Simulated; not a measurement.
# Ni2Cl4, PBE +U: a self-consistent calculation at fixed positions

Program: an electronic-structure code (development build), plane waves with its own PAW datasets. The cell is a known structure type with other elements put in, at an estimated volume. It was generated, and needn't be a real material.

## Input

Lengths are in Å, energies in eV and positions fractional. Keys for the starting density, mixing and convergence are left out.

```yaml
crystal:
  lattice:
    - [5.55377905, 0.0, 0.0]
    - [0.0, 5.55377905, 0.0]
    - [0.0, 0.0, 3.65078597]
  atoms:
    - { symbol: Ni, position: [0.0, 0.0, 0.0], spin: 2.0 }
    - { symbol: Ni, position: [0.5, 0.5, 0.5], spin: -2.0 }
    - { symbol: Cl, position: [0.304, 0.304, 0.0] }
    - { symbol: Cl, position: [0.696, 0.696, 0.0] }
    - { symbol: Cl, position: [0.804, 0.196, 0.5] }
    - { symbol: Cl, position: [0.196, 0.804, 0.5] }
kpoints:
  mp_grid: { grid: [3, 3, 5], shift: [0.0, 0.0, 0.0] }
magnetization:
  spin_polarized: true
scf:
  occupations: { method: fermi_dirac, width: 0.0137 }
hamiltonian:
  pseudopotentials: { kind: paw }
  xc: pbe
  hubbard:
    projectors: all-electron-ortho-atomic
    sites: [{ species: Ni, l: d, u_eff: 2.68 }]
basis:
  ecutwfc: 420
```

## Result

- Free energy: -15999.5186 eV per cell, -2666.5864 eV per atom (its zero depends on the PAW datasets)
- Energy extrapolated to zero smearing: -15999.5186 eV per cell
- Valence electrons: 64
- k-points at the start of the run: 12
- Spin: collinear
- Total spin moment of the cell: about 0.0 μB

Electrons near each atom are the smooth valence density's integral over a sphere (radii in Å: Ni 1.38, Cl 1.28). The spheres may overlap, only waves up to 11 Å⁻¹ are summed, and the values aren't ionic charges. The spin moments are the program's own, from other spheres that don't overlap.

| Atom | Electrons | Spin moment, μB |
|---|---|---|
| Ni 1 | 17.35 | 1.52 |
| Ni 2 | 17.35 | -1.52 |
| Cl 3 | 6.28 | -0.05 |
| Cl 4 | 6.28 | -0.05 |
| Cl 5 | 6.28 | 0.05 |
| Cl 6 | 6.28 | 0.05 |

Long-wave Fourier components of the smooth valence density, as its integral over the cell times exp(-iG·r), in electrons:

| h k l | d, Å | Re | Im |
|---|---|---|---|
| 1 1 0 | 3.927 | 31.7 | 0.00 |
| 1 -1 0 | 3.927 | 31.7 | 0.00 |
| 0 1 1 | 3.051 | 22.3 | 0.00 |
| 0 1 -1 | 3.051 | 22.3 | 0.00 |
| 1 0 1 | 3.051 | 22.3 | 0.00 |
| 1 0 -1 | 3.051 | 22.3 | 0.00 |
| 0 2 0 | 2.777 | 16.3 | 0.00 |
| 2 0 0 | 2.777 | 16.3 | 0.00 |
| 1 1 1 | 2.674 | -10.4 | 0.00 |
| 1 1 -1 | 2.674 | -10.4 | 0.00 |
| 1 -1 1 | 2.674 | 10.4 | 0.00 |
| 1 -1 -1 | 2.674 | 10.4 | 0.00 |
| 1 2 0 | 2.484 | 6.02 | 0.00 |
| 1 -2 0 | 2.484 | -6.02 | 0.00 |

This state isn't known to be the ground state.
